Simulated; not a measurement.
# Cs8Sb8, r2SCAN: a self-consistent calculation at fixed positions

Program: an electronic-structure code (development build), plane waves with its own PAW datasets. The cell matches entry 7221397 of the Crystallography Open Database, at 1.049 times its volume per atom.

## Input

Lengths are in Å, energies in eV and positions fractional. Keys for the starting density, mixing and convergence are left out.

```yaml
crystal:
  lattice:
    - [7.69694556, 0.0, 0.0]
    - [0.0, 7.46324292, 0.0]
    - [0.0, 0.0, 13.48667437]
  atoms:
    - { symbol: Cs, position: [0.4138, 0.925, 0.0316] }
    - { symbol: Cs, position: [0.0862, 0.075, 0.5316] }
    - { symbol: Cs, position: [0.9138, 0.575, 0.9684] }
    - { symbol: Cs, position: [0.5862, 0.425, 0.4684] }
    - { symbol: Sb, position: [0.3151, 0.1604, 0.2804] }
    - { symbol: Sb, position: [0.1849, 0.8396, 0.7804] }
    - { symbol: Sb, position: [0.8151, 0.3396, 0.7196] }
    - { symbol: Sb, position: [0.6849, 0.6604, 0.2196] }
    - { symbol: Sb, position: [0.4242, 0.4268, 0.1358] }
    - { symbol: Sb, position: [0.0758, 0.5732, 0.6358] }
    - { symbol: Sb, position: [0.9242, 0.0732, 0.8642] }
    - { symbol: Sb, position: [0.5758, 0.9268, 0.3642] }
    - { symbol: Cs, position: [0.143, 0.6583, 0.3348] }
    - { symbol: Cs, position: [0.357, 0.3417, 0.8348] }
    - { symbol: Cs, position: [0.643, 0.8417, 0.6652] }
    - { symbol: Cs, position: [0.857, 0.1583, 0.1652] }
kpoints:
  mp_grid: { grid: [3, 3, 2], shift: [0.5, 0.5, 0.0] }
magnetization:
  spin_polarized: false
scf:
  occupations: { method: fermi_dirac }
  lower_state_search: "off"
hamiltonian:
  pseudopotentials: { kind: paw }
  xc: r2scan
basis:
  ecutwfc: 500
```

## Result

- Free energy: -97490.2719 eV per cell, -6093.1420 eV per atom (its zero depends on the PAW datasets)
- Energy extrapolated to zero smearing: -97490.2700 eV per cell
- Valence electrons: 192
- k-points at the start of the run: 8
- Spin: not polarised

Electrons near each atom are the smooth valence density's integral over a sphere (radii in Å: Cs 1.40, Sb 1.40). The spheres may overlap, only waves up to 11 Å⁻¹ are summed, and the values aren't ionic charges.

| Atom | Electrons |
|---|---|
| Cs 1 | 6.68 |
| Cs 2 | 6.68 |
| Cs 3 | 6.68 |
| Cs 4 | 6.68 |
| Sb 5 | 13.09 |
| Sb 6 | 13.09 |
| Sb 7 | 13.09 |
| Sb 8 | 13.09 |
| Sb 9 | 13.06 |
| Sb 10 | 13.06 |
| Sb 11 | 13.06 |
| Sb 12 | 13.06 |
| Cs 13 | 6.68 |
| Cs 14 | 6.68 |
| Cs 15 | 6.68 |
| Cs 16 | 6.68 |

Long-wave Fourier components of the smooth valence density, as its integral over the cell times exp(-iG·r), in electrons:

| h k l | d, Å | Re | Im |
|---|---|---|---|
| 0 0 2 | 6.743 | -44.8 | 0.00 |
| 1 0 1 | 6.685 | 0.00 | 46.5 |
| 1 0 -1 | 6.685 | 0.00 | -46.5 |
| 0 1 1 | 6.530 | 0.00 | -6.50 |
| 0 1 -1 | 6.530 | 0.00 | -6.50 |
| 1 1 0 | 5.358 | 0.00 | -4.73 |
| 1 -1 0 | 5.358 | 0.00 | -4.73 |
| 1 0 2 | 5.072 | 5.91 | 0.00 |
| 1 0 -2 | 5.072 | -5.91 | 0.00 |
| 0 1 2 | 5.003 | 0.00 | 34.0 |
| 0 1 -2 | 5.003 | 0.00 | -34.0 |
| 1 1 1 | 4.979 | 14.2 | 30.5 |
| 1 1 -1 | 4.979 | 14.2 | -30.5 |
| 1 -1 1 | 4.979 | 14.2 | -30.5 |

This state isn't known to be the ground state.
